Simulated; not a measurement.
# Pr2Se4, B3LYP: a self-consistent calculation at fixed positions

Program: an electronic-structure code (development build), plane waves with its own PAW datasets. The cell is a known structure type with other elements put in, at an estimated volume. It was generated, and needn't be a real material.

## Input

Lengths are in Å, energies in eV and positions fractional. Keys for the starting density, mixing and convergence are left out.

```yaml
crystal:
  lattice:
    - [0.0, 4.099543, 4.099543]
    - [4.099543, 0.0, 4.099543]
    - [4.099543, 4.099543, 0.0]
  atoms:
    - { symbol: Pr, position: [0.0, 0.0, 0.0], spin: 2.0 }
    - { symbol: Pr, position: [0.25, 0.25, 0.25], spin: 2.0 }
    - { symbol: Se, position: [0.625, 0.625, 0.625], spin: 0.0 }
    - { symbol: Se, position: [0.125, 0.625, 0.625], spin: 0.0 }
    - { symbol: Se, position: [0.625, 0.625, 0.125], spin: 0.0 }
    - { symbol: Se, position: [0.625, 0.125, 0.625], spin: 0.0 }
kpoints:
  mp_grid: { grid: [2, 2, 2], shift: [0, 0, 0] }
magnetization:
  spin_polarized: true
scf:
  occupations: { method: fermi_dirac }
hamiltonian:
  pseudopotentials: { kind: paw }
  xc: b3lyp
basis:
  ecutwfc: 420
```

## Result

The hybrid ran on the mesh above. Its free energy and density were then corrected to a 4×4×4 mesh, by adding the change that a BLYP run showed between the two meshes.

- Free energy: -35816.6997 eV per cell, -5969.4499 eV per atom (its zero depends on the PAW datasets)
- Valence electrons: 90
- Spin: collinear
- Total spin moment of the cell: about 5.5 μB

Electrons near each atom are the smooth valence density's integral over a sphere (radii in Å: Pr 1.40, Se 1.40). The spheres may overlap, only waves up to 11 Å⁻¹ are summed, and the values aren't ionic charges. The spin moments are the program's own, from other spheres that don't overlap.

| Atom | Electrons | Spin moment, μB |
|---|---|---|
| Pr 1 | 10.53 | 2.69 |
| Pr 2 | 10.52 | 2.67 |
| Se 3 | 15.03 | -0.09 |
| Se 4 | 15.03 | -0.09 |
| Se 5 | 15.03 | -0.07 |
| Se 6 | 15.03 | -0.07 |

Long-wave Fourier components of the smooth valence density, as the integral over the cell of the density times exp(-iG·r), in electrons:

| h k l | d, Å | Re | Im |
|---|---|---|---|
| 0 0 1 | 4.734 | -10.2 | 10.2 |
| 0 1 0 | 4.734 | -10.2 | 10.2 |
| 1 0 0 | 4.734 | -10.2 | 10.2 |
| 1 1 1 | 4.734 | -10.2 | -10.2 |
| 0 1 1 | 4.099 | 0.00 | -0.04 |
| 0 1 -1 | 2.899 | 10.7 | 0.00 |
| 1 0 -1 | 2.899 | 10.7 | 0.02 |
| 1 1 2 | 2.899 | 10.7 | -0.01 |
| 1 2 1 | 2.899 | 10.7 | -0.02 |
| 1 -1 0 | 2.899 | 10.7 | 0.01 |
| 2 1 1 | 2.899 | 10.7 | 0.00 |
| 0 1 2 | 2.472 | 17.7 | 17.7 |
| 0 2 1 | 2.472 | 17.7 | 17.7 |
| 1 0 2 | 2.472 | 17.7 | 17.7 |

A later search on this cell and these settings reached a lower state, so the state above isn't the ground state. The atoms' spin moments are those before the correction to the finer mesh. A hybrid can settle in a wrong state on a partly filled d or f shell, so these values are doubtful.
